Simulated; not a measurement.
# O4InAg2, r2SCAN: a self-consistent calculation at fixed positions

Program: an electronic-structure code (development build), plane waves with its own PAW datasets. The cell is a crystal's, with a point defect. It was generated, and needn't be a real material.

## Input

Lengths are in Å, energies in eV and positions fractional. Keys for the starting density, mixing and convergence are left out.

```yaml
crystal:
  lattice:
    - [1.702648, 2.933469, -0.00088]
    - [-1.688592, 2.925354, 0.006113]
    - [-0.026472, 0.011438, 12.845754]
  atoms:
    - { symbol: O, position: [0.298197, 0.324673, 0.090902] }
    - { symbol: O, position: [0.768867, 0.586698, 0.587305] }
    - { symbol: O, position: [0.332292, 0.349672, 0.434037] }
    - { symbol: O, position: [0.60106, 0.722379, 0.921301] }
    - { symbol: In, position: [0.990491, 0.047254, 0.992707] }
    - { symbol: Ag, position: [0.355197, 0.3641, 0.253245] }
    - { symbol: Ag, position: [0.780449, 0.574267, 0.759892] }
kpoints:
  mp_grid: { grid: [6, 6, 2], shift: [0.0, 0.5, 0.0] }
magnetization:
  spin_polarized: false
scf:
  occupations: { method: fermi_dirac }
  lower_state_search: "off"
hamiltonian:
  pseudopotentials: { kind: paw }
  xc: r2scan
basis:
  ecutwfc: 500
```

## Result

- Free energy: -23081.4753 eV per cell, -3297.3536 eV per atom (its zero depends on the PAW datasets)
- Energy extrapolated to zero smearing: -23081.3217 eV per cell
- Valence electrons: 75
- k-points at the start of the run: 36
- Spin: not polarised

Electrons near each atom are the smooth valence density's integral over a sphere (radii in Å: O 0.95, In 1.40, Ag 1.40). The spheres may overlap, only waves up to 11 Å⁻¹ are summed, and the values aren't ionic charges.

| Atom | Electrons |
|---|---|
| O 1 | 5.63 |
| O 2 | 5.15 |
| O 3 | 5.12 |
| O 4 | 5.72 |
| In 5 | 11.53 |
| Ag 6 | 17.85 |
| Ag 7 | 17.90 |

Long-wave Fourier components of the smooth valence density, as its integral over the cell times exp(-iG·r), in electrons:

| h k l | d, Å | Re | Im |
|---|---|---|---|
| 0 0 1 | 12.846 | 12.9 | 0.84 |
| 0 0 2 | 6.423 | -11.0 | 2.47 |
| 0 0 3 | 4.282 | 5.85 | 1.77 |
| 0 0 4 | 3.211 | 25.8 | -1.35 |
| 1 0 0 | 2.941 | -4.41 | 1.77 |
| 1 1 0 | 2.929 | -12.3 | 0.24 |
| 0 1 0 | 2.929 | -20.9 | -6.68 |
| 1 0 -1 | 2.869 | 33.4 | -10.3 |
| 1 0 1 | 2.865 | -23.9 | 10.2 |
| 0 1 1 | 2.858 | -11.9 | -2.52 |
| 1 1 1 | 2.857 | 34.2 | -8.69 |
| 1 1 -1 | 2.855 | -22.4 | 0.55 |
| 0 1 -1 | 2.853 | 30.3 | 2.86 |
| 1 0 -2 | 2.677 | 8.92 | 0.38 |

This state isn't known to be the ground state.
